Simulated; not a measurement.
# As2Li2O6, r2SCAN with spin-orbit coupling: a self-consistent calculation at fixed positions

Program: an electronic-structure code (development build), plane waves with its own PAW datasets. The cell is strained, with displaced atoms. It was generated, and needn't be a real material.

## Input

Lengths are in Å, energies in eV and positions fractional. Keys for the starting density, mixing and convergence are left out.

```yaml
crystal:
  lattice:
    - [2.580129, 4.075457, 0.222208]
    - [-2.392615, 3.967196, 0.083476]
    - [0.074169, -2.507016, 4.564117]
  atoms:
    - { symbol: As, position: [0.353908, 0.337974, 0.025109] }
    - { symbol: As, position: [0.640428, 0.630612, 0.95823] }
    - { symbol: Li, position: [0.085893, 0.158699, 0.371807] }
    - { symbol: Li, position: [0.873357, 0.892567, 0.61006] }
    - { symbol: O, position: [0.287204, 0.544632, 0.766793] }
    - { symbol: O, position: [0.951767, 0.284297, 0.78972] }
    - { symbol: O, position: [0.54712, 0.936196, 0.761061] }
    - { symbol: O, position: [0.699357, 0.446336, 0.190732] }
    - { symbol: O, position: [0.078444, 0.71987, 0.215347] }
    - { symbol: O, position: [0.473494, 0.024568, 0.208799] }
kpoints:
  mp_grid: { grid: [4, 5, 4], shift: [0.0, 0.0, 0.0] }
magnetization:
  noncollinear: true
  spin_orbit: true
scf:
  occupations: { method: fermi_dirac, width: 0.0518 }
hamiltonian:
  pseudopotentials: { kind: paw_fr }
  xc: r2scan
basis:
  ecutwfc: 500
```

## Result

- Free energy: -13544.3232 eV per cell, -1354.4323 eV per atom (its zero depends on the PAW datasets)
- Energy extrapolated to zero smearing: -13544.3232 eV per cell
- Valence electrons: 72
- k-points at the start of the run: 42
- Spin: spinor wavefunctions, with every site's spin moment under 0.01 μB

Electrons near each atom are the smooth valence density's integral over a sphere (radii in Å: As 1.40, Li 1.40, O 0.95). The spheres may overlap, only waves up to 11 Å⁻¹ are summed, and the values aren't ionic charges.

| Atom | Electrons |
|---|---|
| As 1 | 16.25 |
| As 2 | 16.81 |
| Li 3 | 3.49 |
| Li 4 | 3.67 |
| O 5 | 5.89 |
| O 6 | 5.84 |
| O 7 | 5.81 |
| O 8 | 6.06 |
| O 9 | 5.76 |
| O 10 | 5.87 |

Long-wave Fourier components of the smooth valence density, as the integral over the cell of the density times exp(-iG·r), in electrons:

| h k l | d, Å | Re | Im |
|---|---|---|---|
| 0 0 1 | 4.651 | 27.0 | 1.53 |
| 1 0 0 | 4.215 | -14.4 | -0.24 |
| 0 1 0 | 3.964 | -12.7 | -0.76 |
| 1 1 -1 | 3.781 | -8.93 | -0.50 |
| 1 1 0 | 3.592 | -7.43 | -0.99 |
| 0 1 -1 | 3.575 | -14.2 | -0.44 |
| 1 0 -1 | 3.528 | -13.3 | 0.66 |
| 1 0 1 | 2.832 | -15.4 | -0.27 |
| 0 1 1 | 2.658 | -14.7 | -2.80 |
| 1 1 -2 | 2.541 | -12.5 | -0.03 |
| 1 -1 0 | 2.482 | 8.90 | 1.20 |
| 2 1 -1 | 2.396 | 9.92 | 2.55 |
| 1 1 1 | 2.374 | -1.49 | -2.24 |
| 0 0 2 | 2.325 | -4.37 | -1.22 |

This state isn't known to be the ground state.
